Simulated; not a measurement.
# Li4Co2Sn2S8, r2SCAN: a self-consistent calculation at fixed positions

Program: an electronic-structure code (development build), plane waves with its own PAW datasets. The cell is a slab in vacuum. It was generated, and needn't be a real material.

## Input

Lengths are in Å, energies in eV and positions fractional. Keys for the starting density, mixing and convergence are left out.

```yaml
crystal:
  lattice:
    - [9.216661, 0.0, 0.0]
    - [4.300164, -9.085351, 0.0]
    - [0.0, 0.0, 16.156457]
  atoms:
    - { symbol: Li, position: [0.106357, 0.40685, 0.03899] }
    - { symbol: Li, position: [0.539757, 0.725743, 0.206755] }
    - { symbol: Li, position: [0.527509, 0.096541, 0.100531] }
    - { symbol: Li, position: [0.318875, 0.673314, 0.023729] }
    - { symbol: Co, position: [0.118544, 0.061118, 0.141686] }
    - { symbol: Co, position: [0.349946, 0.466456, 0.22784] }
    - { symbol: Sn, position: [0.929797, 0.775565, 0.163724] }
    - { symbol: Sn, position: [0.709891, 0.372444, 0.079877] }
    - { symbol: S, position: [0.997455, 0.972144, 0.237741] }
    - { symbol: S, position: [0.573175, 0.621332, 0.06532] }
    - { symbol: S, position: [0.184252, 0.931431, 0.008517] }
    - { symbol: S, position: [0.582718, 0.264416, 0.166964] }
    - { symbol: S, position: [0.7587, 0.894918, 0.05258] }
    - { symbol: S, position: [0.9807, 0.311869, 0.133133] }
    - { symbol: S, position: [0.178273, 0.587719, 0.112446] }
    - { symbol: S, position: [0.381149, 0.004242, 0.195117] }
kpoints:
  mp_grid: { grid: [2, 2, 1], shift: [0.5, 0.0, 0.0] }
magnetization:
  spin_polarized: false
scf:
  occupations: { method: fermi_dirac }
  lower_state_search: "off"
hamiltonian:
  pseudopotentials: { kind: paw }
  xc: r2scan
basis:
  ecutwfc: 500
```

## Result

- Free energy: -30407.1518 eV per cell, -1900.4470 eV per atom (its zero depends on the PAW datasets)
- Energy extrapolated to zero smearing: -30406.8840 eV per cell
- Valence electrons: 122
- k-points at the start of the run: 2
- Spin: not polarised

Electrons near each atom are the smooth valence density's integral over a sphere (radii in Å: Li 1.40, Co 1.39, Sn 1.40, S 1.32). The spheres may overlap, only waves up to 11 Å⁻¹ are summed, and the values aren't ionic charges.

| Atom | Electrons |
|---|---|
| Li 1 | 2.51 |
| Li 2 | 2.39 |
| Li 3 | 2.87 |
| Li 4 | 2.92 |
| Co 5 | 16.34 |
| Co 6 | 15.99 |
| Sn 7 | 12.23 |
| Sn 8 | 12.34 |
| S 9 | 5.13 |
| S 10 | 5.37 |
| S 11 | 5.06 |
| S 12 | 5.31 |
| S 13 | 5.24 |
| S 14 | 5.30 |
| S 15 | 5.37 |
| S 16 | 5.13 |

Long-wave Fourier components of the smooth valence density, as its integral over the cell times exp(-iG·r), in electrons:

| h k l | d, Å | Re | Im |
|---|---|---|---|
| 0 0 1 | 16.157 | 71.2 | -82.7 |
| 0 1 0 | 9.085 | 0.37 | -1.20 |
| 1 0 0 | 8.331 | 8.72 | -11.4 |
| 1 1 0 | 8.106 | 25.2 | 3.35 |
| 0 0 2 | 8.078 | -13.1 | -75.9 |
| 0 1 1 | 7.919 | -1.74 | 0.53 |
| 0 1 -1 | 7.919 | 4.88 | -0.62 |
| 1 0 1 | 7.404 | -4.76 | -5.09 |
| 1 0 -1 | 7.404 | 19.4 | 6.54 |
| 1 1 1 | 7.245 | 23.8 | -23.2 |
| 1 1 -1 | 7.245 | 4.69 | 8.05 |
| 0 1 2 | 6.037 | -4.41 | 0.22 |
| 0 1 -2 | 6.037 | 5.67 | 5.07 |
| 1 0 2 | 5.799 | 0.65 | 4.53 |

This state isn't known to be the ground state.
